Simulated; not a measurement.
# S4O4C4Ca2, r2SCAN: a self-consistent calculation at fixed positions

Program: an electronic-structure code (development build), plane waves with its own PAW datasets. The cell is a known structure type with other elements put in, at an estimated volume. It was generated, and needn't be a real material.

## Input

Lengths are in Å, energies in eV and positions fractional. Keys for the starting density, mixing and convergence are left out.

```yaml
crystal:
  lattice:
    - [4.862395, 3.248001, 0.0]
    - [4.862395, -3.248001, 0.0]
    - [0.113913, 0.0, -7.959109]
  atoms:
    - { symbol: S, position: [0.7378, 0.8571, 0.32446] }
    - { symbol: S, position: [0.1429, 0.2622, 0.17554] }
    - { symbol: S, position: [0.2622, 0.1429, 0.67554] }
    - { symbol: S, position: [0.8571, 0.7378, 0.82446] }
    - { symbol: O, position: [0.7714, 0.3418, 0.5504] }
    - { symbol: O, position: [0.6582, 0.2286, 0.9496] }
    - { symbol: O, position: [0.2286, 0.6582, 0.4496] }
    - { symbol: O, position: [0.3418, 0.7714, 0.0504] }
    - { symbol: C, position: [0.9764, 0.256, 0.6015] }
    - { symbol: C, position: [0.744, 0.0236, 0.8985] }
    - { symbol: C, position: [0.0236, 0.744, 0.3985] }
    - { symbol: C, position: [0.256, 0.9764, 0.1015] }
    - { symbol: Ca, position: [0.59235, 0.40765, 0.25] }
    - { symbol: Ca, position: [0.40765, 0.59235, 0.75] }
kpoints:
  mp_grid: { grid: [4, 4, 3], shift: [0.5, 0.5, 0.5] }
magnetization:
  spin_polarized: false
scf:
  occupations: { method: fermi_dirac, width: 0.0184 }
  lower_state_search: "off"
hamiltonian:
  pseudopotentials: { kind: paw }
  xc: r2scan
basis:
  ecutwfc: 500
```

## Result

- Free energy: -10543.3340 eV per cell, -753.0953 eV per atom (its zero depends on the PAW datasets)
- Energy extrapolated to zero smearing: -10543.3298 eV per cell
- Valence electrons: 84
- k-points at the start of the run: 16
- Spin: not polarised

Electrons near each atom are the smooth valence density's integral over a sphere (radii in Å: S 1.32, O 0.95, C 1.06, Ca 1.40). The spheres may overlap, only waves up to 11 Å⁻¹ are summed, and the values aren't ionic charges.

| Atom | Electrons |
|---|---|
| S 1 | 5.60 |
| S 2 | 5.60 |
| S 3 | 5.60 |
| S 4 | 5.60 |
| O 5 | 6.04 |
| O 6 | 6.04 |
| O 7 | 6.04 |
| O 8 | 6.04 |
| C 9 | 4.94 |
| C 10 | 4.94 |
| C 11 | 4.94 |
| C 12 | 4.94 |
| Ca 13 | 8.31 |
| Ca 14 | 8.31 |

Long-wave Fourier components of the smooth valence density, as its integral over the cell times exp(-iG·r), in electrons:

| h k l | d, Å | Re | Im |
|---|---|---|---|
| 0 1 0 | 5.402 | -6.30 | 0.00 |
| 1 0 0 | 5.402 | -6.30 | 0.00 |
| 1 1 0 | 4.862 | 18.0 | 0.00 |
| 0 1 1 | 4.486 | 9.36 | 0.00 |
| 1 0 1 | 4.486 | -9.36 | 0.00 |
| 0 1 -1 | 4.453 | 8.47 | 0.00 |
| 1 0 -1 | 4.453 | -8.47 | 0.00 |
| 0 0 2 | 3.980 | -2.68 | 0.00 |
| 1 -1 0 | 3.248 | -4.63 | 0.00 |
| 0 1 2 | 3.216 | -5.13 | 0.00 |
| 1 0 2 | 3.216 | -5.13 | 0.00 |
| 0 1 -2 | 3.192 | 17.3 | 0.00 |
| 1 0 -2 | 3.192 | 17.3 | 0.00 |
| 1 1 2 | 3.101 | -15.3 | 0.00 |

This state isn't known to be the ground state.
